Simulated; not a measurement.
# Cd2Tm2, PBE +U: a self-consistent calculation at fixed positions

Program: an electronic-structure code (development build), plane waves with its own PAW datasets. The cell matches entry 1524774 of the Crystallography Open Database, at 1.020 times its volume per atom.

## Input

Lengths are in Å, energies in eV and positions fractional. Keys for the starting density, mixing and convergence are left out.

```yaml
crystal:
  lattice:
    - [3.66891402, 0.0, 3.66891402]
    - [0.0, 3.66891402, 0.0]
    - [3.66891402, 0.0, -3.66891402]
  atoms:
    - { symbol: Cd, position: [0.0, 0.0, 0.0] }
    - { symbol: Cd, position: [0.5, 0.0, 0.5] }
    - { symbol: Tm, position: [0.0, 0.5, 0.5], spin: 2.0 }
    - { symbol: Tm, position: [0.5, 0.5, 0.0], spin: 2.0 }
kpoints:
  mp_grid: { grid: [4, 5, 4], shift: [0.0, 0.0, 0.0] }
magnetization:
  spin_polarized: true
scf:
  occupations: { method: fermi_dirac }
hamiltonian:
  pseudopotentials: { kind: paw }
  xc: pbe
  hubbard:
    projectors: all-electron-ortho-atomic
    sites: [{ species: Tm, l: f, u_eff: 6.47 }]
basis:
  ecutwfc: 420
```

## Result

- Free energy: -42332.2670 eV per cell, -10583.0667 eV per atom (its zero depends on the PAW datasets)
- Energy extrapolated to zero smearing: -42332.2284 eV per cell
- Valence electrons: 86
- k-points at the start of the run: 42 (the crystal's symmetry wasn't imposed)
- Spin: collinear
- Total spin moment of the cell: about 2.1 μB

Electrons near each atom are the smooth valence density's integral over a sphere (radii in Å: Cd 1.40, Tm 1.40). The spheres may overlap, only waves up to 11 Å⁻¹ are summed, and the values aren't ionic charges. The spin moments are the program's own, from other spheres that don't overlap.

| Atom | Electrons | Spin moment, μB |
|---|---|---|
| Cd 1 | 18.81 | 0.00 |
| Cd 2 | 18.81 | 0.00 |
| Tm 3 | 21.01 | 1.02 |
| Tm 4 | 21.01 | 1.02 |

Long-wave Fourier components of the smooth valence density, as its integral over the cell times exp(-iG·r), in electrons:

| h k l | d, Å | Re | Im |
|---|---|---|---|
| 1 0 -1 | 3.669 | -4.74 | 0.00 |
| 0 1 0 | 3.669 | -4.76 | 0.00 |
| 1 0 1 | 3.669 | -4.74 | 0.00 |
| 0 0 2 | 2.594 | 53.0 | 0.00 |
| 1 1 1 | 2.594 | 53.1 | 0.00 |
| 1 1 -1 | 2.594 | 53.1 | 0.00 |
| 1 -1 1 | 2.594 | 53.1 | 0.00 |
| 1 -1 -1 | 2.594 | 53.1 | 0.00 |
| 2 0 0 | 2.594 | 53.0 | 0.00 |
| 0 1 2 | 2.118 | -5.32 | 0.00 |
| 0 1 -2 | 2.118 | -5.32 | 0.00 |
| 2 1 0 | 2.118 | -5.32 | 0.00 |
| 2 -1 0 | 2.118 | -5.32 | 0.00 |
| 2 0 -2 | 1.835 | 37.9 | 0.00 |

This state isn't known to be the ground state. An open f shell has many self-consistent states, and a run often ends in a higher one.
